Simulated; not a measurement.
# Ca2IPPt, r2SCAN: a self-consistent calculation at fixed positions

Program: an electronic-structure code (development build), plane waves with its own PAW datasets. The cell is a crystal's, with a point defect. It was generated, and needn't be a real material.

## Input

Lengths are in Å, energies in eV and positions fractional. Keys for the starting density, mixing and convergence are left out.

```yaml
crystal:
  lattice:
    - [4.438428, 0.042958, 0.046853]
    - [-2.182011, 3.775397, -0.000903]
    - [-2.126406, 1.28878, 7.557424]
  atoms:
    - { symbol: Ca, position: [0.228645, 0.792158, 0.688841] }
    - { symbol: Ca, position: [0.745679, 0.209323, 0.337108] }
    - { symbol: I, position: [0.05058, 0.01471, 0.978875] }
    - { symbol: P, position: [0.477607, 0.485911, 0.494024] }
    - { symbol: Pt, position: [0.45829, 0.626629, 0.122018] }
kpoints:
  mp_grid: { grid: [5, 5, 3], shift: [0.0, 0.0, 0.0] }
magnetization:
  spin_polarized: false
scf:
  occupations: { method: gaussian, width: 0.1467 }
  lower_state_search: "off"
hamiltonian:
  pseudopotentials: { kind: paw }
  xc: r2scan
basis:
  ecutwfc: 500
```

## Result

- Free energy: -24472.0754 eV per cell, -4894.4151 eV per atom (its zero depends on the PAW datasets)
- Energy extrapolated to zero smearing: -24472.0752 eV per cell
- Valence electrons: 60
- k-points at the start of the run: 38
- Spin: not polarised

Electrons near each atom are the smooth valence density's integral over a sphere (radii in Å: Ca 1.40, I 1.40, P 1.39, Pt 1.40). The spheres may overlap, only waves up to 11 Å⁻¹ are summed, and the values aren't ionic charges.

| Atom | Electrons |
|---|---|
| Ca 1 | 8.41 |
| Ca 2 | 8.57 |
| I 3 | 15.15 |
| P 4 | 4.54 |
| Pt 5 | 17.06 |

Long-wave Fourier components of the smooth valence density, as its integral over the cell times exp(-iG·r), in electrons:

| h k l | d, Å | Re | Im |
|---|---|---|---|
| 0 0 1 | 7.572 | 14.9 | -9.06 |
| 1 0 0 | 3.824 | -3.41 | -7.42 |
| 0 0 2 | 3.786 | 7.08 | -8.43 |
| 1 -1 -1 | 3.740 | 7.10 | 8.65 |
| 0 1 0 | 3.737 | 3.38 | 7.85 |
| 1 0 -1 | 3.631 | -5.23 | -17.7 |
| 1 -1 0 | 3.616 | 8.00 | 7.55 |
| 0 1 1 | 3.613 | 1.52 | 14.6 |
| 1 0 1 | 3.231 | 12.8 | 4.11 |
| 1 -1 -2 | 3.140 | 10.7 | 3.34 |
| 0 1 -1 | 3.139 | 9.49 | -1.22 |
| 1 -1 1 | 2.932 | 26.0 | 2.06 |
| 0 1 2 | 2.930 | 22.1 | 8.12 |
| 1 0 -2 | 2.909 | 17.0 | -14.0 |

This state isn't known to be the ground state.
